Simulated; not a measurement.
# AgDy, r2SCAN: a self-consistent calculation at fixed positions

Program: an electronic-structure code (development build), plane waves with its own PAW datasets. The cell is a known structure type with other elements put in, at an estimated volume. It was generated, and needn't be a real material.

## Input

Lengths are in Å, energies in eV and positions fractional. Keys for the starting density, mixing and convergence are left out.

```yaml
crystal:
  lattice:
    - [3.655171, 0.0, 0.0]
    - [0.0, 3.655171, 0.0]
    - [0.0, 0.0, 3.655171]
  atoms:
    - { symbol: Ag, position: [0.0, 0.0, 0.0] }
    - { symbol: Dy, position: [0.5, 0.5, 0.5] }
kpoints:
  mp_grid: { grid: [5, 5, 5], shift: [0.0, 0.0, 0.0] }
magnetization:
  spin_polarized: false
scf:
  occupations: { method: fermi_dirac }
  lower_state_search: "off"
hamiltonian:
  pseudopotentials: { kind: paw }
  xc: r2scan
basis:
  ecutwfc: 500
```

## Result

- Free energy: -18217.8820 eV per cell, -9108.9410 eV per atom (its zero depends on the PAW datasets)
- Energy extrapolated to zero smearing: -18217.7287 eV per cell
- Valence electrons: 39
- k-points at the start of the run: 10
- Spin: not polarised

Electrons near each atom are the smooth valence density's integral over a sphere (radii in Å: Ag 1.40, Dy 1.40). The spheres may overlap, only waves up to 11 Å⁻¹ are summed, and the values aren't ionic charges.

| Atom | Electrons |
|---|---|
| Ag 1 | 18.17 |
| Dy 2 | 17.78 |

Long-wave Fourier components of the smooth valence density, as its integral over the cell times exp(-iG·r), in electrons:

| h k l | d, Å | Re | Im |
|---|---|---|---|
| 0 0 1 | 3.655 | 0.08 | 0.00 |
| 0 1 0 | 3.655 | 0.08 | 0.00 |
| 1 0 0 | 3.655 | 0.08 | 0.00 |
| 0 1 1 | 2.585 | 22.4 | 0.00 |
| 0 1 -1 | 2.585 | 22.4 | 0.00 |
| 1 0 1 | 2.585 | 22.4 | 0.00 |
| 1 0 -1 | 2.585 | 22.4 | 0.00 |
| 1 1 0 | 2.585 | 22.4 | 0.00 |
| 1 -1 0 | 2.585 | 22.4 | 0.00 |
| 1 1 1 | 2.110 | -0.45 | 0.00 |
| 1 1 -1 | 2.110 | -0.45 | 0.00 |
| 1 -1 1 | 2.110 | -0.45 | 0.00 |
| 1 -1 -1 | 2.110 | -0.45 | 0.00 |
| 0 0 2 | 1.828 | 15.0 | 0.00 |

A later search on this cell and these settings reached a state 124 meV per atom lower, so the state above isn't the ground state.
